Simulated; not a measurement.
# BiYb2Ga2, PBE: a self-consistent calculation at fixed positions

Program: an electronic-structure code (development build), plane waves with its own PAW datasets. The cell is a crystal's, with a point defect. It was generated, and needn't be a real material.

## Input

Lengths are in Å, energies in eV and positions fractional. Keys for the starting density, mixing and convergence are left out.

```yaml
crystal:
  lattice:
    - [4.030444, 0.022129, -0.047918]
    - [0.022129, 4.048844, 0.01125]
    - [-0.101387, 0.023803, 8.43043]
  atoms:
    - { symbol: Bi, position: [0.997333, 0.988406, 0.990793] }
    - { symbol: Yb, position: [0.95759, 0.547817, 0.227905] }
    - { symbol: Yb, position: [0.459245, 0.945573, 0.694779] }
    - { symbol: Ga, position: [0.060244, 0.435461, 0.633225] }
    - { symbol: Ga, position: [0.550128, 0.874727, 0.403451] }
kpoints:
  mp_grid: { grid: [5, 5, 2], shift: [0.0, 0.0, 0.5] }
magnetization:
  spin_polarized: false
scf:
  occupations: { method: fermi_dirac }
  lower_state_search: "off"
hamiltonian:
  pseudopotentials: { kind: paw }
  xc: pbe
basis:
  ecutwfc: 420
```

## Result

- Free energy: -47551.3971 eV per cell, -9510.2794 eV per atom (its zero depends on the PAW datasets)
- Energy extrapolated to zero smearing: -47551.3138 eV per cell
- Valence electrons: 89
- k-points at the start of the run: 25
- Spin: not polarised

Electrons near each atom are the smooth valence density's integral over a sphere (radii in Å: Bi 1.40, Yb 1.40, Ga 1.40). The spheres may overlap, only waves up to 11 Å⁻¹ are summed, and the values aren't ionic charges.

| Atom | Electrons |
|---|---|
| Bi 1 | 12.99 |
| Yb 2 | 22.19 |
| Yb 3 | 22.26 |
| Ga 4 | 11.94 |
| Ga 5 | 11.98 |

Long-wave Fourier components of the smooth valence density, as its integral over the cell times exp(-iG·r), in electrons:

| h k l | d, Å | Re | Im |
|---|---|---|---|
| 0 0 1 | 8.428 | -9.22 | 1.81 |
| 0 0 2 | 4.214 | -20.1 | -17.1 |
| 0 1 0 | 4.049 | 7.90 | 16.1 |
| 1 0 0 | 4.029 | 10.0 | -0.30 |
| 1 0 -1 | 3.670 | 5.95 | 23.4 |
| 0 1 1 | 3.658 | 8.19 | 19.2 |
| 0 1 -1 | 3.641 | -5.03 | -26.8 |
| 1 0 1 | 3.602 | 33.0 | -18.6 |
| 1 0 -2 | 2.948 | 8.18 | 10.1 |
| 0 1 2 | 2.928 | 9.06 | 3.70 |
| 0 1 -2 | 2.911 | 18.4 | -15.0 |
| 1 0 2 | 2.878 | -6.69 | -9.04 |
| 1 1 0 | 2.872 | -38.4 | -12.0 |
| 1 -1 0 | 2.840 | -31.9 | 6.44 |

This state isn't known to be the ground state.
